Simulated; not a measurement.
# Dy2Cl2O4H4, PBE: a self-consistent calculation at fixed positions

Program: an electronic-structure code (development build), plane waves with its own PAW datasets. The cell is strained, with displaced atoms. It was generated, and needn't be a real material.

## Input

Lengths are in Å, energies in eV and positions fractional. Keys for the starting density, mixing and convergence are left out.

```yaml
crystal:
  lattice:
    - [5.979422, 0.042133, -0.041801]
    - [0.0248, 3.569143, 0.006179]
    - [-2.019215, -0.003265, 6.032228]
  atoms:
    - { symbol: Dy, position: [0.272063, 0.256244, 0.100016] }
    - { symbol: Dy, position: [0.723689, 0.769125, 0.884371] }
    - { symbol: Cl, position: [0.244565, 0.771924, 0.429412] }
    - { symbol: Cl, position: [0.764745, 0.258903, 0.560378] }
    - { symbol: O, position: [0.09887, 0.73333, 0.904762] }
    - { symbol: O, position: [0.892776, 0.234296, 0.086177] }
    - { symbol: H, position: [0.130103, 0.764903, 0.778645] }
    - { symbol: H, position: [0.875486, 0.231016, 0.247611] }
    - { symbol: O, position: [0.551568, 0.740148, 0.174327] }
    - { symbol: O, position: [0.451143, 0.260485, 0.834696] }
    - { symbol: H, position: [0.673143, 0.737496, 0.307552] }
    - { symbol: H, position: [0.326818, 0.23907, 0.705999] }
kpoints:
  mp_grid: { grid: [3, 5, 3], shift: [0.0, 0.0, 0.0] }
magnetization:
  spin_polarized: false
scf:
  occupations: { method: fermi_dirac, width: 0.0254 }
  lower_state_search: "off"
hamiltonian:
  pseudopotentials: { kind: paw }
  xc: pbe
basis:
  ecutwfc: 420
```

## Result

- Free energy: -25705.9382 eV per cell, -2142.1615 eV per atom (its zero depends on the PAW datasets)
- Energy extrapolated to zero smearing: -25705.8845 eV per cell
- Valence electrons: 82
- k-points at the start of the run: 23
- Spin: not polarised

Electrons near each atom are the smooth valence density's integral over a sphere (radii in Å: Dy 1.40, Cl 1.28, O 0.95, H 0.66). The spheres may overlap, only waves up to 11 Å⁻¹ are summed, and the values aren't ionic charges.

| Atom | Electrons |
|---|---|
| Dy 1 | 18.05 |
| Dy 2 | 18.03 |
| Cl 3 | 6.27 |
| Cl 4 | 6.28 |
| O 5 | 6.04 |
| O 6 | 5.86 |
| H 7 | 1.29 |
| H 8 | 0.82 |
| O 9 | 5.92 |
| O 10 | 5.95 |
| H 11 | 1.19 |
| H 12 | 1.21 |

Long-wave Fourier components of the smooth valence density, as its integral over the cell times exp(-iG·r), in electrons:

| h k l | d, Å | Re | Im |
|---|---|---|---|
| 0 0 1 | 6.018 | 30.6 | 1.07 |
| 1 0 0 | 5.657 | -5.81 | 0.21 |
| 1 0 -1 | 5.011 | 14.0 | -1.09 |
| 1 0 1 | 3.583 | -14.7 | -0.82 |
| 0 1 0 | 3.569 | 0.95 | -0.09 |
| 1 0 -2 | 3.107 | 19.3 | -1.47 |
| 0 1 1 | 3.075 | -9.75 | -0.49 |
| 0 1 -1 | 3.065 | 10.1 | -1.60 |
| 1 1 0 | 3.038 | -15.0 | 1.47 |
| 0 0 2 | 3.009 | 7.39 | 1.57 |
| 1 -1 0 | 2.999 | 15.8 | 2.15 |
| 2 0 -1 | 2.955 | -11.0 | -0.10 |
| 1 1 -1 | 2.920 | -10.7 | 4.49 |
| 1 -1 -1 | 2.894 | 12.7 | 1.93 |

This state isn't known to be the ground state.
